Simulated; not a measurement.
# Ir4C2Zn, r2SCAN: a self-consistent calculation at fixed positions

Program: an electronic-structure code (development build), plane waves with its own PAW datasets. The cell is a known structure type with other elements put in, at an estimated volume. It was generated, and needn't be a real material.

## Input

Lengths are in Å, energies in eV and positions fractional. Keys for the starting density, mixing and convergence are left out.

```yaml
crystal:
  lattice:
    - [0.0, 4.627361, 0.0]
    - [4.627361, 0.0, 0.0]
    - [2.313681, 2.313681, -4.626551]
  atoms:
    - { symbol: Ir, position: [0.35, 0.39, 0.74] }
    - { symbol: Ir, position: [0.61, 0.09, 0.26] }
    - { symbol: Ir, position: [0.91, 0.87, 0.74] }
    - { symbol: Ir, position: [0.13, 0.65, 0.26] }
    - { symbol: C, position: [0.75, 0.25, 0.5] }
    - { symbol: Zn, position: [0.0, 0.0, 0.0] }
    - { symbol: C, position: [0.5, 0.5, 0.0] }
kpoints:
  mp_grid: { grid: [4, 4, 4], shift: [0.0, 0.0, 0.5] }
magnetization:
  spin_polarized: false
scf:
  occupations: { method: fermi_dirac }
  lower_state_search: "off"
hamiltonian:
  pseudopotentials: { kind: paw }
  xc: r2scan
total_charge: -1
basis:
  ecutwfc: 500
```

## Result

- Free energy: -51593.7511 eV per cell, -7370.5359 eV per atom (its zero depends on the PAW datasets)
- Energy extrapolated to zero smearing: -51593.6987 eV per cell
- Valence electrons: 89
- k-points at the start of the run: 12
- Spin: not polarised

Electrons near each atom are the smooth valence density's integral over a sphere (radii in Å: Ir 1.40, C 1.06, Zn 1.40). The spheres may overlap, only waves up to 11 Å⁻¹ are summed, and the values aren't ionic charges.

| Atom | Electrons |
|---|---|
| Ir 1 | 16.48 |
| Ir 2 | 16.48 |
| Ir 3 | 16.48 |
| Ir 4 | 16.48 |
| C 5 | 3.87 |
| Zn 6 | 15.25 |
| C 7 | 3.88 |

Long-wave Fourier components of the smooth valence density, as its integral over the cell times exp(-iG·r), in electrons:

| h k l | d, Å | Re | Im |
|---|---|---|---|
| 0 0 1 | 4.627 | 6.80 | 0.00 |
| 0 1 0 | 4.139 | 8.97 | 1.64 |
| 0 1 1 | 4.139 | 8.97 | -1.64 |
| 1 0 0 | 4.139 | 8.97 | -1.64 |
| 1 0 1 | 4.139 | 8.97 | 1.64 |
| 1 1 1 | 3.272 | 8.31 | 0.00 |
| 1 -1 0 | 3.272 | 8.31 | 0.00 |
| 1 1 0 | 2.671 | 12.0 | 34.5 |
| 1 1 2 | 2.671 | 12.0 | -34.5 |
| 1 -1 1 | 2.671 | 12.0 | 34.5 |
| 1 -1 -1 | 2.671 | 12.0 | -34.5 |
| 0 1 2 | 2.567 | 4.21 | -4.42 |
| 0 1 -1 | 2.567 | 4.21 | 4.42 |
| 1 0 2 | 2.567 | 4.21 | 4.42 |

This state isn't known to be the ground state.
